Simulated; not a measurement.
# Co, r2SCAN: a self-consistent calculation at fixed positions

Program: an electronic-structure code (development build), plane waves with its own PAW datasets. The cell is a known structure type with other elements put in, then strained and with its atoms displaced. It was generated, and needn't be a real material.

## Input

Lengths are in Å, energies in eV and positions fractional. Keys for the starting density, mixing and convergence are left out.

```yaml
crystal:
  lattice:
    - [0.001667, 1.760615, 1.76198]
    - [1.761728, 0.005736, 1.757911]
    - [1.762063, 1.756882, 0.005401]
  atoms:
    - { symbol: Co, position: [0.96673, 0.08763, 0.037259] }
kpoints:
  mp_grid: { grid: [9, 9, 9], shift: [0.0, 0.0, 0.0] }
magnetization:
  spin_polarized: true
scf:
  occupations: { method: fermi_dirac }
hamiltonian:
  pseudopotentials: { kind: paw }
  xc: r2scan
basis:
  ecutwfc: 500
```

## Result

- Free energy: -5131.5730 eV per cell, -5131.5730 eV per atom (its zero depends on the PAW datasets)
- Energy extrapolated to zero smearing: -5131.5651 eV per cell
- Valence electrons: 17
- k-points at the start of the run: 365
- Spin: collinear
- Total spin moment of the cell: about 1.9 μB

Electrons near each atom are the smooth valence density's integral over a sphere (radii in Å: Co 1.39). The spheres may overlap, only waves up to 11 Å⁻¹ are summed, and the values aren't ionic charges. The spin moments are the program's own, from other spheres that don't overlap.

| Atom | Electrons | Spin moment, μB |
|---|---|---|
| Co 1 | 17.10 | 1.98 |

Long-wave Fourier components of the smooth valence density, as its integral over the cell times exp(-iG·r), in electrons:

| h k l | d, Å | Re | Im |
|---|---|---|---|
| 1 1 1 | 2.035 | 8.10 | -5.26 |
| 1 0 0 | 2.032 | 9.44 | 2.00 |
| 0 0 1 | 2.027 | 9.36 | -2.23 |
| 0 1 0 | 2.026 | 8.20 | -5.03 |
| 0 1 1 | 1.761 | 5.97 | -5.97 |
| 1 1 0 | 1.757 | 7.94 | -2.82 |
| 1 0 1 | 1.756 | 8.42 | -0.21 |
| 2 1 1 | 1.245 | 5.08 | -1.95 |
| 1 2 1 | 1.244 | 2.34 | -4.90 |
| 1 1 2 | 1.244 | 3.74 | -3.93 |
| 1 0 -1 | 1.243 | 4.90 | 2.33 |
| 1 -1 0 | 1.243 | 3.93 | 3.73 |
| 0 1 -1 | 1.239 | 5.12 | -1.68 |
| 1 2 2 | 1.062 | 0.83 | -3.90 |

This state isn't known to be the ground state.
